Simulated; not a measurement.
# Sb2Na2Ti2O, PBE: a self-consistent calculation at fixed positions

Program: an electronic-structure code (development build), plane waves with its own PAW datasets. The cell is a crystal's, with a point defect. It was generated, and needn't be a real material.

## Input

Lengths are in Å, energies in eV and positions fractional. Keys for the starting density, mixing and convergence are left out.

```yaml
crystal:
  lattice:
    - [0.012237, 4.127172, 0.011518]
    - [4.134254, 0.012237, -0.077457]
    - [2.227671, 2.046741, -8.151543]
  atoms:
    - { symbol: Sb, position: [0.121071, 0.133837, 0.769278] }
    - { symbol: Na, position: [0.899796, 0.908513, 0.25274] }
    - { symbol: Na, position: [0.276508, 0.296297, 0.354634] }
    - { symbol: Sb, position: [0.649456, 0.719063, 0.649858] }
    - { symbol: Ti, position: [0.552235, 0.965565, 0.987995] }
    - { symbol: Ti, position: [0.965628, 0.525806, 0.008739] }
    - { symbol: O, position: [0.457441, 0.501923, 0.999519] }
kpoints:
  mp_grid: { grid: [5, 5, 3], shift: [0.5, 0.5, 0.5] }
magnetization:
  spin_polarized: false
scf:
  occupations: { method: fermi_dirac }
  lower_state_search: "off"
hamiltonian:
  pseudopotentials: { kind: paw }
  xc: pbe
basis:
  ecutwfc: 420
```

## Result

- Free energy: -21508.1635 eV per cell, -3072.5948 eV per atom (its zero depends on the PAW datasets)
- Energy extrapolated to zero smearing: -21508.0452 eV per cell
- Valence electrons: 78
- k-points at the start of the run: 38
- Spin: not polarised

Electrons near each atom are the smooth valence density's integral over a sphere (radii in Å: Sb 1.40, Na 1.40, Ti 1.40, O 0.95). The spheres may overlap, only waves up to 11 Å⁻¹ are summed, and the values aren't ionic charges.

| Atom | Electrons |
|---|---|
| Sb 1 | 13.31 |
| Na 2 | 8.52 |
| Na 3 | 8.29 |
| Sb 4 | 13.02 |
| Ti 5 | 11.31 |
| Ti 6 | 11.20 |
| O 7 | 5.73 |

Long-wave Fourier components of the smooth valence density, as its integral over the cell times exp(-iG·r), in electrons:

| h k l | d, Å | Re | Im |
|---|---|---|---|
| 0 0 1 | 8.114 | 16.1 | 9.81 |
| 0 0 2 | 4.057 | -0.42 | -0.01 |
| 0 1 1 | 4.041 | -3.97 | 2.58 |
| 1 0 0 | 4.005 | 1.65 | 1.88 |
| 1 0 1 | 3.994 | -0.24 | -1.68 |
| 0 1 0 | 3.969 | 4.13 | 2.96 |
| 0 1 2 | 3.345 | 1.19 | 8.67 |
| 1 0 -1 | 3.290 | 1.61 | 5.10 |
| 1 0 2 | 3.272 | 0.70 | 8.70 |
| 0 1 -1 | 3.225 | 0.26 | -0.86 |
| 1 1 1 | 2.929 | 19.1 | -0.45 |
| 1 -1 0 | 2.911 | 21.2 | 7.82 |
| 1 1 2 | 2.775 | -15.2 | 4.22 |
| 1 -1 -1 | 2.767 | -12.4 | -2.97 |

This state isn't known to be the ground state.
